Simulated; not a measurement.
# Ru4, r2SCAN: a self-consistent calculation at fixed positions

Program: an electronic-structure code (development build), plane waves with its own PAW datasets. The cell is strained, with displaced atoms. It was generated, and needn't be a real material.

## Input

Lengths are in Å, energies in eV and positions fractional. Keys for the starting density, mixing and convergence are left out.

```yaml
crystal:
  lattice:
    - [4.091525, 2.360495, -0.019951]
    - [-1.357385, 2.349312, 0.002936]
    - [-0.018121, -0.005093, 4.306702]
  atoms:
    - { symbol: Ru, position: [0.162708, 0.566734, 0.236552] }
    - { symbol: Ru, position: [0.694989, 0.977216, 0.305616] }
    - { symbol: Ru, position: [0.364465, 0.008504, 0.762022] }
    - { symbol: Ru, position: [0.814267, 0.530373, 0.838706] }
kpoints:
  mp_grid: { grid: [4, 7, 4], shift: [0.0, 0.5, 0.0] }
magnetization:
  spin_polarized: false
scf:
  occupations: { method: gaussian, width: 0.0162 }
  lower_state_search: "off"
hamiltonian:
  pseudopotentials: { kind: paw }
  xc: r2scan
basis:
  ecutwfc: 500
```

## Result

- Free energy: -23561.5876 eV per cell, -5890.3969 eV per atom (its zero depends on the PAW datasets)
- Energy extrapolated to zero smearing: -23561.5870 eV per cell
- Valence electrons: 64
- k-points at the start of the run: 58
- Spin: not polarised

Electrons near each atom are the smooth valence density's integral over a sphere (radii in Å: Ru 1.40). The spheres may overlap, only waves up to 11 Å⁻¹ are summed, and the values aren't ionic charges.

| Atom | Electrons |
|---|---|
| Ru 1 | 15.46 |
| Ru 2 | 15.56 |
| Ru 3 | 15.42 |
| Ru 4 | 15.64 |

Long-wave Fourier components of the smooth valence density, as its integral over the cell times exp(-iG·r), in electrons:

| h k l | d, Å | Re | Im |
|---|---|---|---|
| 1 0 0 | 4.723 | -1.08 | 3.28 |
| 0 0 1 | 4.307 | 4.29 | -1.12 |
| 1 0 -1 | 3.196 | 3.19 | 5.74 |
| 1 0 1 | 3.169 | 3.25 | -4.97 |
| 0 1 0 | 2.713 | 0.82 | 6.02 |
| 2 0 0 | 2.362 | -15.1 | 1.36 |
| 1 -1 0 | 2.353 | -13.6 | -1.59 |
| 1 1 0 | 2.352 | -13.6 | 2.42 |
| 0 1 1 | 2.298 | -3.07 | 1.58 |
| 0 1 -1 | 2.293 | -9.18 | -0.40 |
| 0 0 2 | 2.153 | -20.5 | 9.82 |
| 2 0 -1 | 2.078 | 17.9 | 0.83 |
| 1 -1 -1 | 2.070 | -19.8 | -6.54 |
| 1 1 -1 | 2.066 | -20.7 | -0.67 |

This state isn't known to be the ground state.
